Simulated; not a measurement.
# EuAg4Sb2, PBE +U: a self-consistent calculation at fixed positions

Program: an electronic-structure code (development build), plane waves with its own PAW datasets. The cell is a known structure type with other elements put in, at an estimated volume. It was generated, and needn't be a real material.

## Input

Lengths are in Å, energies in eV and positions fractional. Keys for the starting density, mixing and convergence are left out.

```yaml
crystal:
  lattice:
    - [4.73632227, 0.0, 0.0]
    - [-2.36816064, 4.10177799, 0.0]
    - [0.0, -2.73451534, 8.33582345]
  atoms:
    - { symbol: Eu, position: [0.0, 0.0, 0.0] }
    - { symbol: Ag, position: [0.14193, 0.28386, 0.42579] }
    - { symbol: Ag, position: [0.85807, 0.71614, 0.57421] }
    - { symbol: Ag, position: [0.43502, 0.87004, 0.30506] }
    - { symbol: Ag, position: [0.56498, 0.12996, 0.69494] }
    - { symbol: Sb, position: [0.25457, 0.50914, 0.76371] }
    - { symbol: Sb, position: [0.74543, 0.49086, 0.23629] }
kpoints:
  mp_grid: { grid: [5, 5, 2], shift: [0.0, 0.5, 0.5] }
magnetization:
  spin_polarized: true
scf:
  occupations: { method: fermi_dirac }
hamiltonian:
  pseudopotentials: { kind: paw }
  xc: pbe
  hubbard:
    projectors: all-electron-ortho-atomic
    sites: [{ species: Eu, l: f, u_eff: 7.34 }]
basis:
  ecutwfc: 420
```

## Result

- Free energy: -52099.6074 eV per cell, -7442.8011 eV per atom (its zero depends on the PAW datasets)
- Energy extrapolated to zero smearing: -52099.5899 eV per cell
- Valence electrons: 123
- k-points at the start of the run: 15
- Spin: collinear
- Total spin moment of the cell: about 7.1 μB

Electrons near each atom are the smooth valence density's integral over a sphere (radii in Å: Eu 1.40, Ag 1.40, Sb 1.40). The spheres may overlap, only waves up to 11 Å⁻¹ are summed, and the values aren't ionic charges. The spin moments are the program's own, from other spheres that don't overlap.

| Atom | Electrons | Spin moment, μB |
|---|---|---|
| Eu 1 | 14.84 | 6.97 |
| Ag 2 | 18.03 | 0.00 |
| Ag 3 | 18.03 | 0.00 |
| Ag 4 | 18.09 | -0.01 |
| Ag 5 | 18.09 | -0.01 |
| Sb 6 | 13.18 | -0.02 |
| Sb 7 | 13.18 | -0.02 |

Eigenvalues of the Hubbard occupation matrices (spin up; spin down):

- Eu 1 4f: 0.99 0.99 0.99 1.00 1.00 1.00 1.00; 0.00 0.00 0.00 0.00 0.00 0.00 0.00

Long-wave Fourier components of the smooth valence density, as its integral over the cell times exp(-iG·r), in electrons:

| h k l | d, Å | Re | Im |
|---|---|---|---|
| 0 0 1 | 8.336 | -26.3 | 0.00 |
| 0 0 2 | 4.168 | -14.9 | 0.00 |
| 0 1 -1 | 4.048 | 2.75 | 0.00 |
| 1 0 0 | 4.048 | 2.75 | 0.00 |
| 1 -1 0 | 4.048 | 2.75 | 0.00 |
| 1 0 -1 | 3.897 | 4.37 | 0.00 |
| 1 -1 1 | 3.897 | 4.37 | 0.00 |
| 0 1 0 | 3.897 | 4.39 | 0.00 |
| 1 0 1 | 3.429 | 3.58 | 0.00 |
| 0 1 -2 | 3.429 | 3.57 | 0.00 |
| 1 -1 -1 | 3.429 | 3.58 | 0.00 |
| 0 1 1 | 3.172 | 12.9 | 0.00 |
| 1 0 -2 | 3.172 | 12.9 | 0.00 |
| 1 -1 2 | 3.172 | 12.9 | 0.00 |

This state isn't known to be the ground state.
